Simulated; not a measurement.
# Cl2PrPt2, a composed functional: a self-consistent calculation at fixed positions

Program: an electronic-structure code (development build), plane waves with its own PAW datasets. The cell is a known structure type with other elements put in, then strained and with its atoms displaced. It was generated, and needn't be a real material.

## Input

Lengths are in Å, energies in eV and positions fractional. Keys for the starting density, mixing and convergence are left out.

```yaml
crystal:
  lattice:
    - [-0.001952, 4.486378, 0.008666]
    - [4.502882, -0.001952, -0.007265]
    - [2.25884, 2.232225, -5.186939]
  atoms:
    - { symbol: Cl, position: [0.443192, 0.362363, 0.215071] }
    - { symbol: Cl, position: [0.645938, 0.597728, 0.731261] }
    - { symbol: Pr, position: [0.974834, 0.984256, 0.033202] }
    - { symbol: Pt, position: [0.761993, 0.260734, 0.491954] }
    - { symbol: Pt, position: [0.270083, 0.791731, 0.51093] }
kpoints:
  mp_grid: { grid: [5, 4, 4], shift: [0.0, 0.5, 0.0] }
magnetization:
  spin_polarized: false
scf:
  occupations: { method: fermi_dirac }
  lower_state_search: "off"
hamiltonian:
  pseudopotentials: { kind: paw }
  xc: { exchange: rpw86, correlation: vwn5 }
basis:
  ecutwfc: 420
```

## Result

- Free energy: -34674.6156 eV per cell, -6934.9231 eV per atom (its zero depends on the PAW datasets)
- Energy extrapolated to zero smearing: -34674.3816 eV per cell
- Valence electrons: 63
- k-points at the start of the run: 40
- Spin: not polarised

Electrons near each atom are the smooth valence density's integral over a sphere (radii in Å: Cl 1.28, Pr 1.40, Pt 1.40). The spheres may overlap, only waves up to 11 Å⁻¹ are summed, and the values aren't ionic charges.

| Atom | Electrons |
|---|---|
| Cl 1 | 6.41 |
| Cl 2 | 6.43 |
| Pr 3 | 10.36 |
| Pt 4 | 16.97 |
| Pt 5 | 16.96 |

Long-wave Fourier components of the smooth valence density, as its integral over the cell times exp(-iG·r), in electrons:

| h k l | d, Å | Re | Im |
|---|---|---|---|
| 0 0 1 | 5.188 | -20.5 | -1.60 |
| 0 1 1 | 4.136 | -2.91 | -2.11 |
| 0 1 0 | 4.126 | 3.42 | -0.59 |
| 1 0 0 | 4.124 | -0.28 | 3.49 |
| 1 0 1 | 4.112 | 4.14 | 0.06 |
| 1 -1 0 | 3.179 | -9.85 | -4.08 |
| 1 1 1 | 3.177 | -8.14 | 6.56 |
| 0 1 2 | 2.747 | 12.5 | -0.65 |
| 1 0 -1 | 2.744 | 6.86 | 0.46 |
| 0 1 -1 | 2.739 | 7.71 | 1.34 |
| 1 0 2 | 2.734 | 6.31 | -0.64 |
| 1 -1 -1 | 2.717 | 25.1 | 2.20 |
| 1 1 0 | 2.710 | 24.9 | -4.07 |
| 1 1 2 | 2.709 | 22.7 | -6.23 |

This state isn't known to be the ground state.
